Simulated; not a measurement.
# Sc2Fe2O6, PBEsol: a self-consistent calculation at fixed positions

Program: an electronic-structure code (development build), plane waves with its own PAW datasets. The cell is disordered. It was generated, and needn't be a real material.

## Input

Lengths are in Å, energies in eV and positions fractional. Keys for the starting density, mixing and convergence are left out.

```yaml
crystal:
  lattice:
    - [4.149048, -0.15453, 0.21521]
    - [0.059724, 5.71995, -0.603075]
    - [-0.28014, 0.157835, 4.986136]
  atoms:
    - { symbol: Sc, position: [0.007841, 0.018861, 0.323439] }
    - { symbol: Sc, position: [0.510125, 0.643805, 0.124206] }
    - { symbol: Fe, position: [0.008716, 0.659156, 0.73947] }
    - { symbol: Fe, position: [0.576955, 0.243012, 0.76728] }
    - { symbol: O, position: [0.510253, 0.678239, 0.649735] }
    - { symbol: O, position: [0.314489, 0.438411, 0.492186] }
    - { symbol: O, position: [0.504237, 0.933314, 0.506456] }
    - { symbol: O, position: [0.516168, 0.218873, 0.283755] }
    - { symbol: O, position: [0.172409, 0.304053, 0.028731] }
    - { symbol: O, position: [0.284042, 0.960199, 0.904765] }
kpoints:
  mp_grid: { grid: [4, 3, 4], shift: [0.5, 0.0, 0.0] }
magnetization:
  spin_polarized: false
scf:
  occupations: { method: methfessel_paxton, width: 0.2254 }
  lower_state_search: "off"
hamiltonian:
  pseudopotentials: { kind: paw }
  xc: pbesol
basis:
  ecutwfc: 420
```

## Result

- Free energy: -16472.2050 eV per cell, -1647.2205 eV per atom (its zero depends on the PAW datasets)
- Energy extrapolated to zero smearing: -16472.2053 eV per cell
- Valence electrons: 90
- k-points at the start of the run: 24
- Spin: not polarised

Electrons near each atom are the smooth valence density's integral over a sphere (radii in Å: Sc 1.40, Fe 1.40, O 0.95). The spheres may overlap, only waves up to 11 Å⁻¹ are summed, and the values aren't ionic charges.

| Atom | Electrons |
|---|---|
| Sc 1 | 9.44 |
| Sc 2 | 9.48 |
| Fe 3 | 15.50 |
| Fe 4 | 15.36 |
| O 5 | 5.52 |
| O 6 | 5.48 |
| O 7 | 5.54 |
| O 8 | 5.45 |
| O 9 | 5.42 |
| O 10 | 5.49 |

Long-wave Fourier components of the smooth valence density, as the integral over the cell of the density times exp(-iG·r), in electrons:

| h k l | d, Å | Re | Im |
|---|---|---|---|
| 0 1 0 | 5.733 | -1.63 | -0.41 |
| 0 0 1 | 4.983 | -2.15 | 15.0 |
| 1 0 0 | 4.155 | -14.2 | -7.75 |
| 0 1 -1 | 3.907 | 2.05 | 6.26 |
| 0 1 1 | 3.630 | -7.23 | -11.5 |
| 1 -1 0 | 3.418 | -0.73 | -10.7 |
| 1 1 0 | 3.314 | 2.27 | 12.4 |
| 1 0 -1 | 3.204 | 4.71 | -2.86 |
| 1 0 1 | 3.179 | -1.35 | -2.94 |
| 1 -1 1 | 2.869 | 19.2 | -22.7 |
| 0 2 0 | 2.867 | -11.3 | -12.3 |
| 1 1 -1 | 2.824 | 13.7 | -1.86 |
| 1 -1 -1 | 2.770 | -16.5 | 15.2 |
| 1 1 1 | 2.699 | -13.9 | -13.6 |

This state isn't known to be the ground state. Spin polarisation was switched off, and a magnetic state may lie much lower.
